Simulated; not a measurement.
# Hg2Si4, PBE: a self-consistent calculation at fixed positions

Program: an electronic-structure code (development build), plane waves with its own PAW datasets. The cell is a known structure type with other elements put in, then strained and with its atoms displaced. It was generated, and needn't be a real material.

## Input

Lengths are in Å, energies in eV and positions fractional. Keys for the starting density, mixing and convergence are left out.

```yaml
crystal:
  lattice:
    - [1.910028, 3.268384, 0.030766]
    - [-1.82748, 3.220725, 0.005981]
    - [0.063912, 0.054707, 9.695705]
  atoms:
    - { symbol: Hg, position: [0.241413, 0.408739, 0.242887] }
    - { symbol: Hg, position: [0.658394, 0.654785, 0.744023] }
    - { symbol: Si, position: [0.323238, 0.317436, 0.560796] }
    - { symbol: Si, position: [0.62674, 0.68651, 0.027745] }
    - { symbol: Si, position: [0.33603, 0.295514, 0.955648] }
    - { symbol: Si, position: [0.655852, 0.698264, 0.442739] }
kpoints:
  mp_grid: { grid: [6, 6, 2], shift: [0.0, 0.0, 0.5] }
magnetization:
  spin_polarized: false
scf:
  occupations: { method: fermi_dirac }
  lower_state_search: "off"
hamiltonian:
  pseudopotentials: { kind: paw }
  xc: pbe
basis:
  ecutwfc: 420
```

## Result

- Free energy: -30167.1022 eV per cell, -5027.8504 eV per atom (its zero depends on the PAW datasets)
- Energy extrapolated to zero smearing: -30167.0646 eV per cell
- Valence electrons: 56
- k-points at the start of the run: 36
- Spin: not polarised

Electrons near each atom are the smooth valence density's integral over a sphere (radii in Å: Hg 1.40, Si 1.40). The spheres may overlap, only waves up to 11 Å⁻¹ are summed, and the values aren't ionic charges.

| Atom | Electrons |
|---|---|
| Hg 1 | 18.61 |
| Hg 2 | 18.66 |
| Si 3 | 3.39 |
| Si 4 | 3.67 |
| Si 5 | 3.67 |
| Si 6 | 3.35 |

Long-wave Fourier components of the smooth valence density, as its integral over the cell times exp(-iG·r), in electrons:

| h k l | d, Å | Re | Im |
|---|---|---|---|
| 0 0 1 | 9.695 | 0.40 | 0.43 |
| 0 0 2 | 4.847 | -24.8 | -2.32 |
| 1 0 0 | 3.274 | -9.55 | -2.43 |
| 1 1 0 | 3.244 | -16.0 | -1.76 |
| 0 0 3 | 3.232 | 0.53 | 0.34 |
| 0 1 0 | 3.203 | -20.2 | 3.72 |
| 1 0 1 | 3.118 | -22.6 | -8.76 |
| 1 1 1 | 3.086 | 21.0 | 3.09 |
| 1 0 -1 | 3.086 | 22.3 | 6.59 |
| 1 1 -1 | 3.066 | -21.0 | -1.70 |
| 0 1 -1 | 3.046 | 15.9 | -4.20 |
| 0 1 1 | 3.036 | -16.3 | 2.68 |
| 1 0 2 | 2.735 | 3.42 | 2.08 |
| 1 1 2 | 2.710 | 9.86 | 1.86 |

This state isn't known to be the ground state.
